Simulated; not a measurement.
# Ba3Tm4O9, r2SCAN: a self-consistent calculation at fixed positions

Program: an electronic-structure code (development build), plane waves with its own PAW datasets. The cell is a known structure type with other elements put in, then strained and with its atoms displaced. It was generated, and needn't be a real material.

## Input

Lengths are in Å, energies in eV and positions fractional. Keys for the starting density, mixing and convergence are left out.

```yaml
crystal:
  lattice:
    - [6.130562, -0.080977, 0.154282]
    - [-3.135409, 5.392261, -0.134495]
    - [0.258343, -3.658672, 8.544946]
  atoms:
    - { symbol: Ba, position: [0.016188, 0.01172, 0.003169] }
    - { symbol: Ba, position: [0.154788, 0.32276, 0.504115] }
    - { symbol: Ba, position: [0.592268, 0.197468, 0.767311] }
    - { symbol: Tm, position: [0.44924, 0.890385, 0.333842] }
    - { symbol: Tm, position: [0.87046, 0.740542, 0.627457] }
    - { symbol: Tm, position: [0.741356, 0.47993, 0.241397] }
    - { symbol: Tm, position: [0.324328, 0.652147, 0.955098] }
    - { symbol: O, position: [0.184476, 0.23217, 0.785895] }
    - { symbol: O, position: [0.579716, 0.746996, 0.785688] }
    - { symbol: O, position: [0.036474, 0.61242, 0.784504] }
    - { symbol: O, position: [0.114968, 0.738849, 0.45159] }
    - { symbol: O, position: [0.72655, 0.845947, 0.445325] }
    - { symbol: O, position: [0.622226, 0.329628, 0.44812] }
    - { symbol: O, position: [0.074651, 0.492029, 0.125414] }
    - { symbol: O, position: [0.631016, 0.710984, 0.118468] }
    - { symbol: O, position: [0.418434, 0.049331, 0.131095] }
kpoints:
  mp_grid: { grid: [4, 4, 2], shift: [0.0, 0.0, 0.5] }
magnetization:
  spin_polarized: false
scf:
  occupations: { method: fermi_dirac }
  lower_state_search: standard
hamiltonian:
  pseudopotentials: { kind: paw }
  xc: r2scan
basis:
  ecutwfc: 500
```

## Result

- Free energy: -74723.7005 eV per cell, -4670.2313 eV per atom (its zero depends on the PAW datasets)
- Energy extrapolated to zero smearing: -74723.0617 eV per cell
- Valence electrons: 176
- k-points at the start of the run: 16
- Spin: not polarised

Electrons near each atom are the smooth valence density's integral over a sphere (radii in Å: Ba 1.40, Tm 1.40, O 0.95). The spheres may overlap, only waves up to 11 Å⁻¹ are summed, and the values aren't ionic charges.

| Atom | Electrons |
|---|---|
| Ba 1 | 7.47 |
| Ba 2 | 7.36 |
| Ba 3 | 7.37 |
| Tm 4 | 20.97 |
| Tm 5 | 21.01 |
| Tm 6 | 20.87 |
| Tm 7 | 21.07 |
| O 8 | 5.66 |
| O 9 | 5.67 |
| O 10 | 5.66 |
| O 11 | 5.70 |
| O 12 | 5.67 |
| O 13 | 5.72 |
| O 14 | 5.67 |
| O 15 | 5.63 |
| O 16 | 5.70 |

Long-wave Fourier components of the smooth valence density, as the integral over the cell of the density times exp(-iG·r), in electrons:

| h k l | d, Å | Re | Im |
|---|---|---|---|
| 0 0 1 | 8.497 | -3.33 | -11.0 |
| 0 1 -1 | 5.257 | -7.65 | -2.95 |
| 1 -1 0 | 5.202 | -12.7 | -8.10 |
| 1 0 0 | 5.182 | -11.8 | 8.50 |
| 1 -1 1 | 5.050 | -15.4 | 48.3 |
| 0 1 0 | 4.897 | -16.2 | 45.3 |
| 1 0 -1 | 4.805 | -17.6 | -48.4 |
| 0 0 2 | 4.249 | -8.41 | 6.66 |
| 0 1 -2 | 4.139 | 6.80 | -0.47 |
| 1 0 1 | 4.122 | 2.51 | 0.30 |
| 1 -1 -1 | 4.004 | 2.39 | -2.11 |
| 1 -1 2 | 3.802 | -15.1 | 0.43 |
| 0 1 1 | 3.654 | -15.8 | -1.32 |
| 1 0 -2 | 3.602 | -13.0 | 0.34 |

This state isn't known to be the ground state. Spin polarisation was switched off, and a magnetic state may lie much lower.
